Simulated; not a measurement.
# O4SrSiLi2, PBE: a self-consistent calculation at fixed positions

Program: an electronic-structure code (development build), plane waves with its own PAW datasets. The cell is a known structure type with other elements put in, then strained and with its atoms displaced. It was generated, and needn't be a real material.

## Input

Lengths are in Å, energies in eV and positions fractional. Keys for the starting density, mixing and convergence are left out.

```yaml
crystal:
  lattice:
    - [-2.68556, 2.559362, 3.372104]
    - [2.621568, -2.594379, 3.349517]
    - [2.701583, 2.610402, -3.399401]
  atoms:
    - { symbol: O, position: [0.319661, 0.353591, 0.38769] }
    - { symbol: O, position: [0.653502, 0.988936, 0.955648] }
    - { symbol: O, position: [0.944017, 0.953427, 0.612088] }
    - { symbol: O, position: [0.025766, 0.641508, 0.975174] }
    - { symbol: Sr, position: [0.555251, 0.529649, 0.053383] }
    - { symbol: Si, position: [0.978491, 0.970536, 0.994745] }
    - { symbol: Li, position: [0.736207, 0.222711, 0.449273] }
    - { symbol: Li, position: [0.220924, 0.751909, 0.487205] }
kpoints:
  mp_grid: { grid: [5, 4, 5], shift: [0.5, 0.5, 0.0] }
magnetization:
  spin_polarized: false
scf:
  occupations: { method: fermi_dirac }
  lower_state_search: "off"
hamiltonian:
  pseudopotentials: { kind: paw }
  xc: pbe
basis:
  ecutwfc: 420
```

## Result

- Free energy: -6869.1408 eV per cell, -858.6426 eV per atom (its zero depends on the PAW datasets)
- Energy extrapolated to zero smearing: -6869.1408 eV per cell
- Valence electrons: 44
- k-points at the start of the run: 50
- Spin: not polarised

Electrons near each atom are the smooth valence density's integral over a sphere (radii in Å: O 0.95, Sr 1.40, Si 1.40, Li 1.40). The spheres may overlap, only waves up to 11 Å⁻¹ are summed, and the values aren't ionic charges.

| Atom | Electrons |
|---|---|
| O 1 | 5.68 |
| O 2 | 5.89 |
| O 3 | 5.76 |
| O 4 | 5.80 |
| Sr 5 | 8.18 |
| Si 6 | 6.26 |
| Li 7 | 3.22 |
| Li 8 | 3.55 |

Long-wave Fourier components of the smooth valence density, as its integral over the cell times exp(-iG·r), in electrons:

| h k l | d, Å | Re | Im |
|---|---|---|---|
| 1 0 -1 | 4.211 | 0.28 | 1.29 |
| 0 1 0 | 4.135 | -0.25 | 3.34 |
| 0 1 -1 | 4.118 | 0.44 | -0.54 |
| 1 0 0 | 4.077 | 0.98 | 2.90 |
| 0 0 1 | 3.719 | 5.15 | -0.46 |
| 1 -1 0 | 3.697 | 6.85 | 1.17 |
| 1 1 -1 | 3.360 | -3.45 | -1.22 |
| 1 -1 -1 | 2.661 | -3.42 | 1.04 |
| 1 -1 1 | 2.585 | -4.03 | -2.09 |
| 1 1 -2 | 2.519 | 7.47 | 13.9 |
| 2 0 -1 | 2.494 | 7.64 | -13.8 |
| 0 2 -1 | 2.480 | 7.23 | -11.7 |
| 1 1 0 | 2.468 | 3.72 | 11.5 |
| 1 0 -2 | 2.252 | -2.79 | 5.30 |

This state isn't known to be the ground state.
